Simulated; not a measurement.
# P6Rb2Zr, a composed functional: a self-consistent calculation at fixed positions

Program: an electronic-structure code (development build), plane waves with its own PAW datasets. The cell is a known structure type with other elements put in, at an estimated volume. It was generated, and needn't be a real material.

## Input

Lengths are in Å, energies in eV and positions fractional. Keys for the starting density, mixing and convergence are left out.

```yaml
crystal:
  lattice:
    - [6.601641, 0.0, 0.0]
    - [-3.300821, 5.717193, 0.0]
    - [0.0, 0.0, 5.16557]
  atoms:
    - { symbol: P, position: [0.167, 0.833, 0.206] }
    - { symbol: P, position: [0.167, 0.334, 0.206] }
    - { symbol: P, position: [0.666, 0.833, 0.206] }
    - { symbol: P, position: [0.833, 0.167, 0.794] }
    - { symbol: P, position: [0.334, 0.167, 0.794] }
    - { symbol: P, position: [0.833, 0.666, 0.794] }
    - { symbol: Rb, position: [0.3333, 0.6667, 0.691] }
    - { symbol: Rb, position: [0.6667, 0.3333, 0.309] }
    - { symbol: Zr, position: [0.0, 0.0, 0.0] }
kpoints:
  mp_grid: { grid: [3, 3, 4], shift: [0.0, 0.0, 0.5] }
magnetization:
  spin_polarized: false
scf:
  occupations: { method: gaussian, width: 0.1641 }
  lower_state_search: "off"
hamiltonian:
  pseudopotentials: { kind: paw }
  xc: { exchange: r2scan, correlation: pbe }
basis:
  ecutwfc: 500
```

## Result

- Free energy: -15295.8797 eV per cell, -1699.5422 eV per atom (its zero depends on the PAW datasets)
- Energy extrapolated to zero smearing: -15295.8394 eV per cell
- Valence electrons: 60
- k-points at the start of the run: 12
- Spin: not polarised

Electrons near each atom are the smooth valence density's integral over a sphere (radii in Å: P 1.39, Rb 1.40, Zr 1.40). The spheres may overlap, only waves up to 11 Å⁻¹ are summed, and the values aren't ionic charges.

| Atom | Electrons |
|---|---|
| P 1 | 4.48 |
| P 2 | 4.48 |
| P 3 | 4.48 |
| P 4 | 4.48 |
| P 5 | 4.48 |
| P 6 | 4.48 |
| Rb 7 | 7.56 |
| Rb 8 | 7.56 |
| Zr 9 | 11.84 |

Long-wave Fourier components of the smooth valence density, as its integral over the cell times exp(-iG·r), in electrons:

| h k l | d, Å | Re | Im |
|---|---|---|---|
| 0 1 0 | 5.717 | 6.49 | 0.00 |
| 1 0 0 | 5.717 | 6.49 | 0.00 |
| 1 -1 0 | 5.717 | 6.48 | 0.00 |
| 0 0 1 | 5.166 | 10.3 | 0.00 |
| 0 1 1 | 3.833 | 6.07 | 0.00 |
| 0 1 -1 | 3.833 | 14.6 | 0.00 |
| 1 0 1 | 3.833 | 14.6 | 0.00 |
| 1 0 -1 | 3.833 | 6.07 | 0.00 |
| 1 -1 1 | 3.833 | 6.07 | 0.00 |
| 1 -1 -1 | 3.833 | 14.6 | 0.00 |
| 1 1 0 | 3.301 | 12.0 | 0.00 |
| 1 -2 0 | 3.301 | 12.0 | 0.00 |
| 2 -1 0 | 3.301 | 12.0 | 0.00 |
| 0 2 0 | 2.859 | -2.83 | 0.00 |

This state isn't known to be the ground state.
